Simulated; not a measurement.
# Ir4Ga3Si, r2SCAN: a self-consistent calculation at fixed positions

Program: an electronic-structure code (development build), plane waves with its own PAW datasets. The cell is a crystal's, with a point defect. It was generated, and needn't be a real material.

## Input

Lengths are in Å, energies in eV and positions fractional. Keys for the starting density, mixing and convergence are left out.

```yaml
crystal:
  lattice:
    - [2.993239, 0.00183, -2.992473]
    - [0.007937, 5.997056, 0.004276]
    - [2.990485, 0.006107, 2.989719]
  atoms:
    - { symbol: Ir, position: [0.962686, 0.241076, 0.494639] }
    - { symbol: Ir, position: [0.040181, 0.751428, 0.498181] }
    - { symbol: Ir, position: [0.459602, 0.219042, 0.981574] }
    - { symbol: Ir, position: [0.489609, 0.726381, 0.028329] }
    - { symbol: Ga, position: [0.004479, 0.975091, 0.031414] }
    - { symbol: Ga, position: [0.996227, 0.51736, 0.050298] }
    - { symbol: Ga, position: [0.443797, 0.973423, 0.472097] }
    - { symbol: Si, position: [0.521732, 0.503066, 0.548951] }
kpoints:
  mp_grid: { grid: [4, 3, 4], shift: [0.5, 0.0, 0.5] }
magnetization:
  spin_polarized: false
scf:
  occupations: { method: gaussian, width: 0.0193 }
  lower_state_search: "off"
hamiltonian:
  pseudopotentials: { kind: paw }
  xc: r2scan
basis:
  ecutwfc: 500
```

## Result

- Free energy: -59805.6674 eV per cell, -7475.7084 eV per atom (its zero depends on the PAW datasets)
- Energy extrapolated to zero smearing: -59805.6668 eV per cell
- Valence electrons: 111
- k-points at the start of the run: 24
- Spin: not polarised

Electrons near each atom are the smooth valence density's integral over a sphere (radii in Å: Ir 1.40, Ga 1.40, Si 1.40). The spheres may overlap, only waves up to 11 Å⁻¹ are summed, and the values aren't ionic charges.

| Atom | Electrons |
|---|---|
| Ir 1 | 16.17 |
| Ir 2 | 16.56 |
| Ir 3 | 16.18 |
| Ir 4 | 16.47 |
| Ga 5 | 12.81 |
| Ga 6 | 12.74 |
| Ga 7 | 13.05 |
| Si 8 | 3.82 |

Long-wave Fourier components of the smooth valence density, as its integral over the cell times exp(-iG·r), in electrons:

| h k l | d, Å | Re | Im |
|---|---|---|---|
| 0 1 0 | 5.997 | 10.2 | 5.20 |
| 1 0 0 | 4.232 | 8.88 | -7.77 |
| 0 0 1 | 4.229 | 7.76 | -7.99 |
| 0 1 1 | 3.461 | -4.09 | 0.35 |
| 1 1 0 | 3.459 | -3.32 | -3.79 |
| 1 -1 0 | 3.457 | -11.4 | -4.94 |
| 0 1 -1 | 3.451 | -12.0 | 1.29 |
| 0 2 0 | 2.998 | -11.6 | -3.90 |
| 1 0 1 | 2.992 | -12.3 | -3.33 |
| 1 0 -1 | 2.991 | -11.6 | 3.25 |
| 1 1 1 | 2.680 | -2.95 | 6.92 |
| 1 -1 -1 | 2.678 | 11.0 | -3.81 |
| 1 1 -1 | 2.675 | 2.90 | 3.73 |
| 1 -1 1 | 2.674 | 14.7 | 1.60 |

This state isn't known to be the ground state.
